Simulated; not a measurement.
# Si4Al4Sr6, PBE: a self-consistent calculation at fixed positions

Program: an electronic-structure code (development build), plane waves with its own PAW datasets. The cell is strained, with displaced atoms. It was generated, and needn't be a real material.

## Input

Lengths are in Å, energies in eV and positions fractional. Keys for the starting density, mixing and convergence are left out.

```yaml
crystal:
  lattice:
    - [-0.000856, -0.011659, 4.800385]
    - [8.085525, -0.012506, -0.001444]
    - [2.007221, 9.406878, -2.423497]
  atoms:
    - { symbol: Si, position: [0.370894, 0.309543, 0.731128] }
    - { symbol: Si, position: [0.389945, 0.796747, 0.730003] }
    - { symbol: Si, position: [0.617095, 0.184736, 0.261096] }
    - { symbol: Si, position: [0.629359, 0.666743, 0.27613] }
    - { symbol: Al, position: [0.416047, 0.04836, 0.872158] }
    - { symbol: Al, position: [0.418772, 0.54811, 0.873011] }
    - { symbol: Al, position: [0.587951, 0.505152, 0.135936] }
    - { symbol: Al, position: [0.577271, 0.97093, 0.124293] }
    - { symbol: Sr, position: [0.987611, 0.266923, 0.980322] }
    - { symbol: Sr, position: [0.978964, 0.737294, 0.99834] }
    - { symbol: Sr, position: [0.149549, 0.400844, 0.373066] }
    - { symbol: Sr, position: [0.195812, 0.911795, 0.369006] }
    - { symbol: Sr, position: [0.829727, 0.085867, 0.620568] }
    - { symbol: Sr, position: [0.798544, 0.591064, 0.639915] }
kpoints:
  mp_grid: { grid: [4, 3, 2], shift: [0.5, 0.5, 0.5] }
magnetization:
  spin_polarized: false
scf:
  occupations: { method: fermi_dirac }
  lower_state_search: "off"
hamiltonian:
  pseudopotentials: { kind: paw }
  xc: pbe
basis:
  ecutwfc: 420
```

## Result

- Free energy: -25961.8603 eV per cell, -1854.4186 eV per atom (its zero depends on the PAW datasets)
- Energy extrapolated to zero smearing: -25961.7773 eV per cell
- Valence electrons: 88
- k-points at the start of the run: 12
- Spin: not polarised

Electrons near each atom are the smooth valence density's integral over a sphere (radii in Å: Si 1.40, Al 1.40, Sr 1.40). The spheres may overlap, only waves up to 11 Å⁻¹ are summed, and the values aren't ionic charges.

| Atom | Electrons |
|---|---|
| Si 1 | 3.37 |
| Si 2 | 3.39 |
| Si 3 | 3.27 |
| Si 4 | 3.48 |
| Al 5 | 2.32 |
| Al 6 | 2.42 |
| Al 7 | 2.50 |
| Al 8 | 2.25 |
| Sr 9 | 8.08 |
| Sr 10 | 8.11 |
| Sr 11 | 8.07 |
| Sr 12 | 8.05 |
| Sr 13 | 8.05 |
| Sr 14 | 8.09 |

Long-wave Fourier components of the smooth valence density, as its integral over the cell times exp(-iG·r), in electrons:

| h k l | d, Å | Re | Im |
|---|---|---|---|
| 0 0 1 | 9.404 | -1.21 | 1.24 |
| 0 1 0 | 7.910 | -1.81 | 0.20 |
| 0 1 1 | 6.786 | -1.88 | 0.04 |
| 0 1 -1 | 5.516 | -2.02 | 1.40 |
| 0 0 2 | 4.702 | 1.79 | 1.92 |
| 1 0 -1 | 4.657 | 11.5 | 1.01 |
| 1 0 0 | 4.646 | 12.7 | 2.11 |
| 0 1 2 | 4.469 | 2.46 | -0.99 |
| 1 -1 -1 | 4.105 | 0.13 | -2.92 |
| 1 1 0 | 4.100 | -2.14 | -3.39 |
| 0 2 0 | 3.955 | -3.17 | -1.24 |
| 0 2 1 | 3.950 | -3.68 | -2.00 |
| 1 1 -1 | 3.927 | -1.46 | 0.88 |
| 1 -1 0 | 3.918 | -0.32 | 0.36 |

This state isn't known to be the ground state.
